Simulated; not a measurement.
# Mn2, PBE: a self-consistent calculation at fixed positions

Program: an electronic-structure code (development build), plane waves with its own PAW datasets. The cell is a known structure type with other elements put in, at an estimated volume. It was generated, and needn't be a real material.

## Input

Lengths are in Å, energies in eV and positions fractional. Keys for the starting density, mixing and convergence are left out.

```yaml
crystal:
  lattice:
    - [2.75000562, 0.0, 0.0]
    - [0.0, 2.75000562, 0.0]
    - [0.0, 0.0, 3.88909524]
  atoms:
    - { symbol: Mn, position: [0.0, 0.0, 0.0], spin: 2.96, spin_axis: [0.97093, -0.22049, -0.09317] }
    - { symbol: Mn, position: [0.5, 0.5, 0.5], spin: 2.96, spin_axis: [0.27823, -0.87588, -0.39424] }
kpoints:
  mp_grid: { grid: [6, 6, 5], shift: [0.0, 0.0, 0.0] }
magnetization:
  noncollinear: true
  spin_orbit: false
scf:
  occupations: { method: gaussian, width: 0.0876 }
hamiltonian:
  pseudopotentials: { kind: paw }
  xc: pbe
basis:
  ecutwfc: 420
```

## Result

The moments were held by a constraint that the input above leaves out: spin_locking {"lock_directions": true}.

- Free energy: -7796.6625 eV per cell, -3898.3313 eV per atom (its zero depends on the PAW datasets)
- Energy extrapolated to zero smearing: -7796.6553 eV per cell
- Valence electrons: 30
- k-points at the start of the run: 30
- Spin: spinor wavefunctions
- Total spin moment of the cell: about (3.9, -3.4, -1.5) μB

Electrons near each atom are the smooth valence density's integral over a sphere (radii in Å: Mn 1.40). The spheres may overlap, only waves up to 11 Å⁻¹ are summed, and the values aren't ionic charges. The spin moments are the program's own, under a smooth weight round each atom that overlaps its neighbours', so an atom can show some of a neighbour's spin and they needn't add up to the total.

| Atom | Electrons | Spin moment (x, y, z), μB |
|---|---|---|
| Mn 1 | 14.35 | 2.77, -0.66, -0.28 |
| Mn 2 | 14.35 | 0.83, -2.50, -1.12 |

Long-wave Fourier components of the smooth valence density, as its integral over the cell times exp(-iG·r), in electrons:

| h k l | d, Å | Re | Im |
|---|---|---|---|
| 0 1 1 | 2.245 | 16.6 | 0.00 |
| 0 1 -1 | 2.245 | 16.6 | 0.00 |
| 1 0 1 | 2.245 | 16.6 | 0.00 |
| 1 0 -1 | 2.245 | 16.6 | 0.00 |
| 1 1 0 | 1.944 | 14.5 | 0.00 |
| 1 -1 0 | 1.944 | 14.5 | 0.00 |
| 0 0 2 | 1.944 | 14.5 | 0.00 |
| 0 2 0 | 1.375 | 9.06 | 0.00 |
| 2 0 0 | 1.375 | 9.06 | 0.00 |
| 1 1 2 | 1.375 | 9.09 | 0.00 |
| 1 1 -2 | 1.375 | 9.09 | 0.00 |
| 1 -1 2 | 1.375 | 9.09 | 0.00 |
| 1 -1 -2 | 1.375 | 9.09 | 0.00 |
| 1 2 1 | 1.173 | 6.44 | 0.00 |
